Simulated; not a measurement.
# Ca3Al7Ag2, a composed functional: a self-consistent calculation at fixed positions

Program: an electronic-structure code (development build), plane waves with its own PAW datasets. The cell is strained, with displaced atoms. It was generated, and needn't be a real material.

## Input

Lengths are in Å, energies in eV and positions fractional. Keys for the starting density, mixing and convergence are left out.

```yaml
crystal:
  lattice:
    - [2.86405, 4.923424, 0.101547]
    - [-2.567615, 4.752277, 0.073361]
    - [-0.053982, -3.064615, 8.818929]
  atoms:
    - { symbol: Ca, position: [0.13883, 0.11673, 0.423058] }
    - { symbol: Ca, position: [0.858763, 0.886859, 0.575369] }
    - { symbol: Al, position: [0.58144, 0.569799, 0.248355] }
    - { symbol: Al, position: [0.105177, 0.573755, 0.253493] }
    - { symbol: Al, position: [0.572514, 0.089384, 0.23626] }
    - { symbol: Al, position: [0.933465, 0.380858, 0.739373] }
    - { symbol: Al, position: [0.401099, 0.414016, 0.738651] }
    - { symbol: Al, position: [0.421277, 0.917557, 0.757488] }
    - { symbol: Al, position: [0.50717, 0.517645, 0.521167] }
    - { symbol: Ca, position: [0.998185, 0.994196, 0.009515] }
    - { symbol: Ag, position: [0.350484, 0.346363, 0.018496] }
    - { symbol: Ag, position: [0.70328, 0.641835, 0.984219] }
kpoints:
  mp_grid: { grid: [4, 4, 2], shift: [0.5, 0.5, 0.5] }
magnetization:
  spin_polarized: false
scf:
  occupations: { method: methfessel_paxton, width: 0.0142 }
  lower_state_search: "off"
hamiltonian:
  pseudopotentials: { kind: paw }
  xc: { exchange: r2scan, correlation: pbe }
basis:
  ecutwfc: 500
```

## Result

- Free energy: -24457.6537 eV per cell, -2038.1378 eV per atom (its zero depends on the PAW datasets)
- Energy extrapolated to zero smearing: -24457.6536 eV per cell
- Valence electrons: 89
- k-points at the start of the run: 16
- Spin: not polarised

Electrons near each atom are the smooth valence density's integral over a sphere (radii in Å: Ca 1.40, Al 1.40, Ag 1.40). The spheres may overlap, only waves up to 11 Å⁻¹ are summed, and the values aren't ionic charges.

| Atom | Electrons |
|---|---|
| Ca 1 | 8.55 |
| Ca 2 | 8.56 |
| Al 3 | 2.16 |
| Al 4 | 2.18 |
| Al 5 | 2.24 |
| Al 6 | 2.21 |
| Al 7 | 2.15 |
| Al 8 | 2.25 |
| Al 9 | 2.22 |
| Ca 10 | 8.41 |
| Ag 11 | 18.30 |
| Ag 12 | 18.22 |

Long-wave Fourier components of the smooth valence density, as its integral over the cell times exp(-iG·r), in electrons:

| h k l | d, Å | Re | Im |
|---|---|---|---|
| 0 0 1 | 8.873 | 26.1 | -0.61 |
| 1 0 0 | 4.802 | -1.28 | 2.10 |
| 1 1 -1 | 4.721 | -6.94 | 3.16 |
| 1 1 0 | 4.592 | -6.98 | 2.10 |
| 0 1 0 | 4.549 | -4.32 | -0.94 |
| 1 0 -1 | 4.527 | -6.70 | 2.18 |
| 0 0 2 | 4.436 | 38.8 | -2.21 |
| 0 1 -1 | 4.342 | -13.5 | -0.14 |
| 1 0 1 | 3.973 | -19.5 | 2.45 |
| 1 1 -2 | 3.843 | -21.1 | 3.43 |
| 0 1 1 | 3.806 | -23.8 | -0.58 |
| 1 1 1 | 3.642 | -8.26 | 1.47 |
| 1 0 -2 | 3.544 | -3.31 | 1.91 |
| 0 1 -2 | 3.468 | -5.82 | 0.45 |

This state isn't known to be the ground state.
